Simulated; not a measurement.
# Sc3Cu3Ir3Nb, a composed functional: a self-consistent calculation at fixed positions

Program: an electronic-structure code (development build), plane waves with its own PAW datasets. The cell is a stack of two films. It was generated, and needn't be a real material.

## Input

Lengths are in Å, energies in eV and positions fractional. Keys for the starting density, mixing and convergence are left out.

```yaml
crystal:
  lattice:
    - [4.230117, 0.011912, 0.039566]
    - [0.010014, 3.640115, 0.014927]
    - [0.106384, 0.047743, 11.580727]
  atoms:
    - { symbol: Sc, position: [0.257701, 0.037906, 0.088452] }
    - { symbol: Sc, position: [0.670171, 0.980496, 0.297247] }
    - { symbol: Sc, position: [0.22612, 0.080201, 0.481257] }
    - { symbol: Cu, position: [0.719924, 0.642908, 0.075203], spin: 1.0 }
    - { symbol: Cu, position: [0.266328, 0.533865, 0.298753], spin: -1.0 }
    - { symbol: Cu, position: [0.706449, 0.526493, 0.50809], spin: 1.0 }
    - { symbol: Ir, position: [0.867126, 0.260138, 0.875414], spin: -1.0 }
    - { symbol: Ir, position: [0.932104, 0.895269, 0.692118], spin: 1.0 }
    - { symbol: Ir, position: [0.454436, 0.83814, 0.871243], spin: -1.0 }
    - { symbol: Nb, position: [0.452402, 0.340916, 0.719728], spin: 1.0 }
kpoints:
  mp_grid: { grid: [4, 5, 2], shift: [0.5, 0.5, 0.0] }
magnetization:
  spin_polarized: true
scf:
  occupations: { method: cold, width: 0.0322 }
hamiltonian:
  pseudopotentials: { kind: paw }
  xc: { exchange: r2scan, correlation: pbe }
basis:
  ecutwfc: 500
```

## Result

- Free energy: -66714.9269 eV per cell, -6671.4927 eV per atom (its zero depends on the PAW datasets)
- Energy extrapolated to zero smearing: -66714.9267 eV per cell
- Valence electrons: 154
- k-points at the start of the run: 20
- Spin: collinear, with every site's spin moment under 0.01 μB

Electrons near each atom are the smooth valence density's integral over a sphere (radii in Å: Sc 1.40, Cu 1.40, Ir 1.40, Nb 1.40). The spheres may overlap, only waves up to 11 Å⁻¹ are summed, and the values aren't ionic charges.

| Atom | Electrons |
|---|---|
| Sc 1 | 9.49 |
| Sc 2 | 9.55 |
| Sc 3 | 9.55 |
| Cu 4 | 18.57 |
| Cu 5 | 18.65 |
| Cu 6 | 18.56 |
| Ir 7 | 16.20 |
| Ir 8 | 16.06 |
| Ir 9 | 16.31 |
| Nb 10 | 11.54 |

Long-wave Fourier components of the smooth valence density, as its integral over the cell times exp(-iG·r), in electrons:

| h k l | d, Å | Re | Im |
|---|---|---|---|
| 0 0 1 | 11.579 | 2.52 | 8.73 |
| 0 0 2 | 5.790 | -2.68 | 8.65 |
| 1 0 0 | 4.229 | -13.0 | 15.3 |
| 1 0 1 | 3.997 | -16.7 | 11.4 |
| 1 0 -1 | 3.949 | 10.7 | -0.76 |
| 0 0 3 | 3.860 | -4.89 | -5.11 |
| 0 1 0 | 3.640 | -9.72 | 12.6 |
| 0 1 1 | 3.481 | 19.2 | 21.5 |
| 0 1 -1 | 3.464 | 0.96 | -8.78 |
| 1 0 2 | 3.446 | 10.7 | 13.4 |
| 1 0 -2 | 3.385 | -12.9 | 26.9 |
| 0 1 2 | 3.093 | 2.38 | 3.16 |
| 0 1 -2 | 3.070 | -18.3 | 2.10 |
| 0 0 4 | 2.895 | 5.00 | -24.5 |

This state isn't known to be the ground state.
